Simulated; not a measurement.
# TbO2, a composed functional: a self-consistent calculation at fixed positions

Program: an electronic-structure code (development build), plane waves with its own PAW datasets. The cell matches entry 4124781 of the Crystallography Open Database, at 1.033 times its volume per atom.

## Input

Lengths are in Å, energies in eV and positions fractional. Keys for the starting density, mixing and convergence are left out.

```yaml
crystal:
  lattice:
    - [0.0, 2.635008, 2.635008]
    - [2.635008, 0.0, 2.635008]
    - [2.635008, 2.635008, 0.0]
  atoms:
    - { symbol: Tb, position: [0.0, 0.0, 0.0], spin: 6.0 }
    - { symbol: O, position: [0.25, 0.25, 0.25] }
    - { symbol: O, position: [0.75, 0.75, 0.75] }
kpoints:
  mp_grid: { grid: [6, 6, 6], shift: [0, 0, 0] }
magnetization:
  spin_polarized: true
scf:
  occupations: { method: fermi_dirac }
hamiltonian:
  pseudopotentials: { kind: paw }
  xc:
    exchange: pbe
    correlation: pbe
    exx: { coeff: 0.34, omega: 0.301 }
basis:
  ecutwfc: 420
```

## Result

- Free energy: -11084.4318 eV per cell, -3694.8106 eV per atom (its zero depends on the PAW datasets)
- Energy extrapolated to zero smearing: -11084.4318 eV per cell
- Valence electrons: 31
- k-points at the start of the run: 16
- Spin: collinear
- Total spin moment of the cell: about 7.0 μB

Electrons near each atom are the smooth valence density's integral over a sphere (radii in Å: Tb 1.40, O 0.95). The spheres may overlap, only waves up to 11 Å⁻¹ are summed, and the values aren't ionic charges. The spin moments are the program's own, from other spheres that don't overlap.

| Atom | Electrons | Spin moment, μB |
|---|---|---|
| Tb 1 | 16.64 | 6.71 |
| O 2 | 5.79 | 0.12 |
| O 3 | 5.79 | 0.12 |

Long-wave Fourier components of the smooth valence density, as its integral over the cell times exp(-iG·r), in electrons:

| h k l | d, Å | Re | Im |
|---|---|---|---|
| 0 1 0 | 3.043 | 11.4 | 0.00 |
| 1 0 0 | 3.043 | 11.4 | 0.00 |
| 1 1 1 | 3.043 | 11.4 | 0.00 |
| 0 0 1 | 3.043 | 11.4 | 0.00 |
| 0 1 1 | 2.635 | 1.67 | 0.00 |
| 1 0 1 | 2.635 | 1.67 | 0.00 |
| 1 1 0 | 2.635 | 1.67 | 0.00 |
| 1 -1 0 | 1.863 | 12.1 | 0.00 |
| 1 2 1 | 1.863 | 12.1 | 0.00 |
| 2 1 1 | 1.863 | 12.1 | 0.00 |
| 0 1 -1 | 1.863 | 12.1 | 0.00 |
| 1 0 -1 | 1.863 | 12.1 | 0.00 |
| 1 1 2 | 1.863 | 12.1 | 0.00 |
| 0 2 1 | 1.589 | 4.98 | 0.00 |

This state isn't known to be the ground state. An open f shell has many self-consistent states, and a run often ends in a higher one.
